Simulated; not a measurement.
# O3VCu, PBE0: a self-consistent calculation at fixed positions

Program: an electronic-structure code (development build), plane waves with its own PAW datasets. The cell is strained, with displaced atoms. It was generated, and needn't be a real material.

## Input

Lengths are in Å, energies in eV and positions fractional. Keys for the starting density, mixing and convergence are left out.

```yaml
crystal:
  lattice:
    - [4.925019, -0.089981, -0.023546]
    - [2.26726, 4.813407, 0.032699]
    - [-2.427446, 1.228607, 4.000799]
  atoms:
    - { symbol: O, position: [0.341629, 0.221407, 0.966271] }
    - { symbol: V, position: [0.20953, 0.929535, 0.861296], spin: 2.0 }
    - { symbol: O, position: [0.989683, 0.778695, 0.547655] }
    - { symbol: O, position: [0.264841, 0.76664, 0.204382] }
    - { symbol: Cu, position: [0.213289, 0.441843, 0.363326], spin: -1.0 }
kpoints:
  mp_grid: { grid: [5, 4, 5], shift: [0, 0, 0] }
magnetization:
  spin_polarized: true
scf:
  occupations: { method: fermi_dirac }
hamiltonian:
  pseudopotentials: { kind: paw }
  xc: pbe0
basis:
  ecutwfc: 420
```

## Result

- Free energy: -11233.0232 eV per cell, -2246.6046 eV per atom (its zero depends on the PAW datasets)
- Energy extrapolated to zero smearing: -11233.0231 eV per cell
- Valence electrons: 50
- k-points at the start of the run: 51
- Spin: collinear
- Total spin moment of the cell: about 0.0 μB

Electrons near each atom are the smooth valence density's integral over a sphere (radii in Å: O 0.95, V 1.40, Cu 1.40). The spheres may overlap, only waves up to 11 Å⁻¹ are summed, and the values aren't ionic charges. The spin moments are the program's own, from other spheres that don't overlap.

| Atom | Electrons | Spin moment, μB |
|---|---|---|
| O 1 | 5.51 | -0.21 |
| V 2 | 13.23 | 0.70 |
| O 3 | 5.59 | -0.24 |
| O 4 | 5.68 | -0.20 |
| Cu 5 | 17.86 | -0.58 |

Long-wave Fourier components of the smooth valence density, as its integral over the cell times exp(-iG·r), in electrons:

| h k l | d, Å | Re | Im |
|---|---|---|---|
| 0 1 0 | 4.641 | -3.70 | 3.94 |
| 1 0 -1 | 4.116 | 0.00 | -2.62 |
| 1 1 0 | 3.995 | -1.89 | 12.1 |
| 0 0 1 | 3.978 | -2.56 | -7.07 |
| 1 0 0 | 3.696 | 7.71 | -33.0 |
| 0 1 1 | 3.584 | 12.1 | 14.9 |
| 1 1 -1 | 3.531 | -6.36 | -21.2 |
| 1 -1 -1 | 2.766 | -19.3 | -15.3 |
| 0 1 -1 | 2.660 | 15.4 | -16.2 |
| 1 2 0 | 2.627 | 16.0 | -1.76 |
| 2 1 -1 | 2.458 | -12.6 | -4.50 |
| 1 0 -2 | 2.417 | -17.7 | 1.58 |
| 1 1 1 | 2.415 | 14.9 | -8.01 |
| 1 -1 0 | 2.380 | 0.31 | -0.08 |

This state isn't known to be the ground state. A hybrid can settle in a wrong state on a partly filled d or f shell, so these values are doubtful.
